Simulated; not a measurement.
# Bi2LaZn2, PBE: a self-consistent calculation at fixed positions

Program: an electronic-structure code (development build), plane waves with its own PAW datasets. The cell is a known structure type with other elements put in, at an estimated volume. It was generated, and needn't be a real material.

## Input

Lengths are in Å, energies in eV and positions fractional. Keys for the starting density, mixing and convergence are left out.

```yaml
crystal:
  lattice:
    - [0.0, 4.789792, 0.0]
    - [4.789792, 0.0, 0.0]
    - [2.394896, 2.394896, -6.146267]
  atoms:
    - { symbol: Bi, position: [0.75, 0.25, 0.5] }
    - { symbol: Bi, position: [0.25, 0.75, 0.5] }
    - { symbol: La, position: [0.0, 0.0, 0.0] }
    - { symbol: Zn, position: [0.378, 0.378, 0.244] }
    - { symbol: Zn, position: [0.622, 0.622, 0.756] }
kpoints:
  mp_grid: { grid: [4, 4, 3], shift: [0.0, 0.0, 0.0] }
magnetization:
  spin_polarized: false
scf:
  occupations: { method: fermi_dirac, width: 0.0385 }
  lower_state_search: "off"
hamiltonian:
  pseudopotentials: { kind: paw }
  xc: pbe
basis:
  ecutwfc: 420
```

## Result

- Free energy: -37681.7929 eV per cell, -7536.3586 eV per atom (its zero depends on the PAW datasets)
- Energy extrapolated to zero smearing: -37681.7819 eV per cell
- Valence electrons: 65
- k-points at the start of the run: 17
- Spin: not polarised

Electrons near each atom are the smooth valence density's integral over a sphere (radii in Å: Bi 1.40, La 1.40, Zn 1.40). The spheres may overlap, only waves up to 11 Å⁻¹ are summed, and the values aren't ionic charges.

| Atom | Electrons |
|---|---|
| Bi 1 | 12.86 |
| Bi 2 | 12.86 |
| La 3 | 8.12 |
| Zn 4 | 11.13 |
| Zn 5 | 11.13 |

Long-wave Fourier components of the smooth valence density, as its integral over the cell times exp(-iG·r), in electrons:

| h k l | d, Å | Re | Im |
|---|---|---|---|
| 0 0 1 | 6.146 | -16.1 | 0.00 |
| 0 1 0 | 4.463 | -7.97 | 0.00 |
| 0 1 1 | 4.463 | -7.96 | 0.00 |
| 1 0 0 | 4.463 | -7.97 | 0.00 |
| 1 0 1 | 4.463 | -7.96 | 0.00 |
| 1 1 1 | 3.387 | 4.85 | 0.00 |
| 1 -1 0 | 3.387 | 4.85 | 0.00 |
| 0 1 2 | 3.114 | 15.6 | 0.00 |
| 0 1 -1 | 3.114 | 15.6 | 0.00 |
| 1 0 2 | 3.114 | 15.6 | 0.00 |
| 1 0 -1 | 3.114 | 15.6 | 0.00 |
| 0 0 2 | 3.073 | 3.29 | 0.00 |
| 1 1 0 | 2.966 | 20.1 | 0.00 |
| 1 1 2 | 2.966 | 20.1 | 0.00 |

This state isn't known to be the ground state.
